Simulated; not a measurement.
# S2Nb, r2SCAN0: a self-consistent calculation at fixed positions

Program: an electronic-structure code (development build), plane waves with its own PAW datasets. The cell is a known structure type with other elements put in, then strained and with its atoms displaced. It was generated, and needn't be a real material.

## Input

Lengths are in Å, energies in eV and positions fractional. Keys for the starting density, mixing and convergence are left out.

```yaml
crystal:
  lattice:
    - [3.206084, 0.009672, 0.008235]
    - [-1.594666, 2.775971, -0.007034]
    - [-1.584081, 0.915486, 6.278209]
  atoms:
    - { symbol: S, position: [0.684915, 0.235495, 0.253367] }
    - { symbol: Nb, position: [0.412617, 0.671231, 0.035594], spin: 1.0 }
    - { symbol: S, position: [0.584309, 0.406143, 0.752907] }
kpoints:
  mp_grid: { grid: [6, 6, 3], shift: [0, 0, 0] }
magnetization:
  spin_polarized: true
scf:
  occupations: { method: gaussian, width: 0.0596 }
hamiltonian:
  pseudopotentials: { kind: paw }
  xc: r2scan0
basis:
  ecutwfc: 500
```

## Result

- Free energy: -6375.7909 eV per cell, -2125.2636 eV per atom (its zero depends on the PAW datasets)
- Energy extrapolated to zero smearing: -6375.7909 eV per cell
- Valence electrons: 25
- k-points at the start of the run: 56
- Spin: collinear
- Total spin moment of the cell: about 0.7 μB

Electrons near each atom are the smooth valence density's integral over a sphere (radii in Å: S 1.32, Nb 1.40). The spheres may overlap, only waves up to 11 Å⁻¹ are summed, and the values aren't ionic charges. The spin moments are the program's own, from other spheres that don't overlap.

| Atom | Electrons | Spin moment, μB |
|---|---|---|
| S 1 | 5.87 | 0.04 |
| Nb 2 | 11.82 | 0.23 |
| S 3 | 5.35 | 0.04 |

Long-wave Fourier components of the smooth valence density, as the integral over the cell of the density times exp(-iG·r), in electrons:

| h k l | d, Å | Re | Im |
|---|---|---|---|
| 0 0 1 | 6.283 | 10.6 | -2.36 |
| 0 0 2 | 3.142 | 0.75 | -2.88 |
| 1 0 0 | 2.756 | -8.08 | 0.05 |
| 0 1 0 | 2.752 | -4.56 | 1.86 |
| 1 -1 -1 | 2.739 | -2.88 | 2.69 |
| 1 0 -1 | 2.668 | -5.15 | -3.15 |
| 0 1 1 | 2.666 | -2.57 | 3.68 |
| 1 -1 0 | 2.662 | -1.38 | 3.21 |
| 1 0 1 | 2.401 | -4.17 | -2.22 |
| 0 1 -1 | 2.397 | -2.63 | 5.13 |
| 1 -1 -2 | 2.382 | -1.63 | 6.22 |
| 1 -1 1 | 2.238 | 1.44 | 6.11 |
| 1 0 -2 | 2.236 | -0.81 | -5.58 |
| 0 1 2 | 2.236 | 0.74 | 6.42 |

This state isn't known to be the ground state.
